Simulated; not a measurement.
# Si4Sr2, PBEsol: a self-consistent calculation at fixed positions

Program: an electronic-structure code (development build), plane waves with its own PAW datasets. The cell is a slab in vacuum. It was generated, and needn't be a real material.

## Input

Lengths are in Å, energies in eV and positions fractional. Keys for the starting density, mixing and convergence are left out.

```yaml
crystal:
  lattice:
    - [4.379743, 0.0, 0.0]
    - [-0.06228, -4.436499, 0.0]
    - [0.0, 0.0, 22.60761676]
  atoms:
    - { symbol: Si, position: [0.820921, 0.171768, 0.57610065] }
    - { symbol: Si, position: [0.804959, 0.698688, 0.42747581] }
    - { symbol: Si, position: [0.321435, 0.170982, 0.62402052] }
    - { symbol: Si, position: [0.803535, 0.184297, 0.47229689] }
    - { symbol: Sr, position: [0.320737, 0.683064, 0.52596451] }
    - { symbol: Sr, position: [0.302409, 0.202132, 0.37597948] }
kpoints:
  mp_grid: { grid: [4, 4, 1], shift: [0.5, 0.0, 0.0] }
magnetization:
  spin_polarized: false
scf:
  occupations: { method: fermi_dirac, width: 0.0104 }
  lower_state_search: "off"
hamiltonian:
  pseudopotentials: { kind: paw }
  xc: pbesol
efield:
  axis: 3
  dipole_correction: true
basis:
  ecutwfc: 420
```

## Result

- Free energy: -9469.7457 eV per cell, -1578.2910 eV per atom (its zero depends on the PAW datasets)
- Energy extrapolated to zero smearing: -9469.7431 eV per cell
- Valence electrons: 36
- k-points at the start of the run: 8
- Spin: not polarised

Electrons near each atom are the smooth valence density's integral over a sphere (radii in Å: Si 1.40, Sr 1.40). The spheres may overlap, only waves up to 11 Å⁻¹ are summed, and the values aren't ionic charges.

| Atom | Electrons |
|---|---|
| Si 1 | 3.32 |
| Si 2 | 3.25 |
| Si 3 | 3.03 |
| Si 4 | 3.44 |
| Sr 5 | 8.12 |
| Sr 6 | 8.04 |

Long-wave Fourier components of the smooth valence density, as its integral over the cell times exp(-iG·r), in electrons:

| h k l | d, Å | Re | Im |
|---|---|---|---|
| 0 0 1 | 22.608 | -30.3 | -3.10 |
| 0 0 2 | 11.304 | 16.9 | 3.85 |
| 0 0 3 | 7.536 | -3.40 | -1.61 |
| 0 0 4 | 5.652 | -3.87 | -2.40 |
| 0 0 5 | 4.521 | 3.79 | 6.01 |
| 0 1 0 | 4.436 | 1.46 | -3.83 |
| 1 0 0 | 4.379 | -3.42 | -7.81 |
| 0 1 1 | 4.354 | -3.05 | 1.15 |
| 0 1 -1 | 4.354 | 1.87 | 1.99 |
| 1 0 1 | 4.299 | 1.19 | 6.19 |
| 1 0 -1 | 4.299 | 4.22 | 5.59 |
| 0 1 2 | 4.130 | 2.22 | 4.32 |
| 0 1 -2 | 4.130 | -5.05 | 2.92 |
| 1 0 2 | 4.084 | 0.46 | -1.74 |

This state isn't known to be the ground state.
